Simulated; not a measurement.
# Rb2Cu6S4, r2SCAN: a self-consistent calculation at fixed positions

Program: an electronic-structure code (development build), plane waves with its own PAW datasets. The cell is disordered. It was generated, and needn't be a real material.

## Input

Lengths are in Å, energies in eV and positions fractional. Keys for the starting density, mixing and convergence are left out.

```yaml
crystal:
  lattice:
    - [6.4229, -0.561432, 0.424922]
    - [0.807293, 4.516407, -0.865118]
    - [0.933927, -0.013131, 8.285036]
  atoms:
    - { symbol: Rb, position: [0.827834, 0.943761, 0.662691] }
    - { symbol: Rb, position: [0.751132, 0.278666, 0.096718] }
    - { symbol: Cu, position: [0.175822, 0.158416, 0.415091] }
    - { symbol: Cu, position: [0.432288, 0.566507, 0.780395] }
    - { symbol: Cu, position: [0.428113, 0.81046, 0.083631] }
    - { symbol: Cu, position: [0.647158, 0.41733, 0.481505] }
    - { symbol: Cu, position: [0.559386, 0.909203, 0.362811] }
    - { symbol: Cu, position: [0.960037, 0.790329, 0.271752] }
    - { symbol: S, position: [0.105056, 0.421811, 0.70112] }
    - { symbol: S, position: [0.264841, 0.631052, 0.375578] }
    - { symbol: S, position: [0.097974, 0.788469, 0.981005] }
    - { symbol: S, position: [0.29796, 0.905907, 0.620077] }
kpoints:
  mp_grid: { grid: [3, 4, 3], shift: [0.5, 0.0, 0.5] }
magnetization:
  spin_polarized: false
scf:
  occupations: { method: cold, width: 0.264 }
  lower_state_search: "off"
hamiltonian:
  pseudopotentials: { kind: paw }
  xc: r2scan
basis:
  ecutwfc: 500
```

## Result

- Free energy: -49962.5427 eV per cell, -4163.5452 eV per atom (its zero depends on the PAW datasets)
- Energy extrapolated to zero smearing: -49962.5451 eV per cell
- Valence electrons: 156
- k-points at the start of the run: 19
- Spin: not polarised

Electrons near each atom are the smooth valence density's integral over a sphere (radii in Å: Rb 1.40, Cu 1.40, S 1.32). The spheres may overlap, only waves up to 11 Å⁻¹ are summed, and the values aren't ionic charges.

| Atom | Electrons |
|---|---|
| Rb 1 | 7.60 |
| Rb 2 | 7.56 |
| Cu 3 | 18.57 |
| Cu 4 | 18.41 |
| Cu 5 | 18.28 |
| Cu 6 | 18.26 |
| Cu 7 | 18.62 |
| Cu 8 | 18.43 |
| S 9 | 5.29 |
| S 10 | 5.43 |
| S 11 | 5.27 |
| S 12 | 5.33 |

Long-wave Fourier components of the smooth valence density, as its integral over the cell times exp(-iG·r), in electrons:

| h k l | d, Å | Re | Im |
|---|---|---|---|
| 0 0 1 | 8.068 | -30.5 | -26.6 |
| 1 0 0 | 6.322 | -24.5 | -7.70 |
| 1 0 1 | 5.519 | 5.57 | -14.7 |
| 0 1 0 | 4.577 | 6.38 | 28.8 |
| 1 0 -1 | 4.567 | -9.55 | 2.41 |
| 0 1 -1 | 4.336 | -15.5 | 51.0 |
| 0 0 2 | 4.034 | -1.20 | 18.7 |
| 1 1 0 | 3.914 | 17.3 | -17.0 |
| 1 0 2 | 3.743 | -5.08 | 0.76 |
| 0 1 1 | 3.701 | 9.64 | -7.46 |
| 1 -1 1 | 3.578 | -37.3 | 26.9 |
| 1 1 -1 | 3.574 | 15.3 | -18.9 |
| 1 -1 0 | 3.530 | 6.39 | 6.82 |
| 1 1 1 | 3.471 | 6.76 | 25.7 |

This state isn't known to be the ground state.
